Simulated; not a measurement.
# Be2K2F7Pb, PBE: a self-consistent calculation at fixed positions

Program: an electronic-structure code (development build), plane waves with its own PAW datasets. The cell is a crystal's, with a point defect. It was generated, and needn't be a real material.

## Input

Lengths are in Å, energies in eV and positions fractional. Keys for the starting density, mixing and convergence are left out.

```yaml
crystal:
  lattice:
    - [5.64571, 0.016301, -0.053544]
    - [-2.808738, 4.812109, -0.004766]
    - [-2.885222, 1.552982, 6.793306]
  atoms:
    - { symbol: Be, position: [0.408785, 0.599771, 0.215873] }
    - { symbol: Be, position: [0.586987, 0.391234, 0.770392] }
    - { symbol: K, position: [0.231077, 0.799082, 0.619526] }
    - { symbol: K, position: [0.794866, 0.22198, 0.362872] }
    - { symbol: F, position: [0.310066, 0.654936, 0.969842] }
    - { symbol: F, position: [0.654318, 0.333813, 0.010934] }
    - { symbol: Pb, position: [0.042954, 0.020936, 0.01864] }
    - { symbol: F, position: [0.275696, 0.709304, 0.314283] }
    - { symbol: F, position: [0.738481, 0.716293, 0.29722] }
    - { symbol: F, position: [0.68826, 0.269128, 0.694387] }
    - { symbol: F, position: [0.275393, 0.296062, 0.71811] }
    - { symbol: F, position: [0.752171, 0.7453, 0.701376] }
kpoints:
  mp_grid: { grid: [4, 4, 3], shift: [0.0, 0.0, 0.5] }
magnetization:
  spin_polarized: false
scf:
  occupations: { method: gaussian, width: 0.2025 }
hamiltonian:
  pseudopotentials: { kind: paw }
  xc: pbe
total_charge: 2
basis:
  ecutwfc: 420
```

## Result

- Free energy: -20845.1679 eV per cell, -1737.0973 eV per atom (its zero depends on the PAW datasets)
- Energy extrapolated to zero smearing: -20845.0615 eV per cell
- Valence electrons: 83
- k-points at the start of the run: 26
- Spin: not polarised

Electrons near each atom are the smooth valence density's integral over a sphere (radii in Å: Be 1.31, K 1.40, F 0.96, Pb 1.40). The spheres may overlap, only waves up to 11 Å⁻¹ are summed, and the values aren't ionic charges.

| Atom | Electrons |
|---|---|
| Be 1 | 3.47 |
| Be 2 | 5.92 |
| K 3 | 7.83 |
| K 4 | 7.82 |
| F 5 | 6.64 |
| F 6 | 6.63 |
| Pb 7 | 11.49 |
| F 8 | 6.67 |
| F 9 | 6.68 |
| F 10 | 6.71 |
| F 11 | 6.69 |
| F 12 | 6.58 |

Long-wave Fourier components of the smooth valence density, as its integral over the cell times exp(-iG·r), in electrons:

| h k l | d, Å | Re | Im |
|---|---|---|---|
| 0 0 1 | 6.776 | 4.48 | 5.76 |
| 1 -1 -1 | 4.737 | 3.21 | -6.76 |
| 1 0 0 | 4.723 | 0.02 | 2.59 |
| 0 1 0 | 4.704 | -0.80 | 4.68 |
| 1 0 -1 | 4.442 | -1.55 | -0.62 |
| 1 -1 0 | 4.367 | -0.50 | -2.54 |
| 0 1 1 | 4.333 | 10.0 | -5.77 |
| 1 -1 -2 | 3.530 | 5.68 | 4.20 |
| 0 1 -1 | 3.520 | -6.13 | -3.35 |
| 1 0 1 | 3.481 | 6.23 | -7.79 |
| 0 0 2 | 3.388 | -5.66 | -2.68 |
| 1 0 -2 | 3.161 | 9.29 | -7.46 |
| 1 -1 1 | 3.103 | 14.2 | 3.42 |
| 0 1 2 | 3.088 | 4.49 | -7.74 |

This state isn't known to be the ground state.
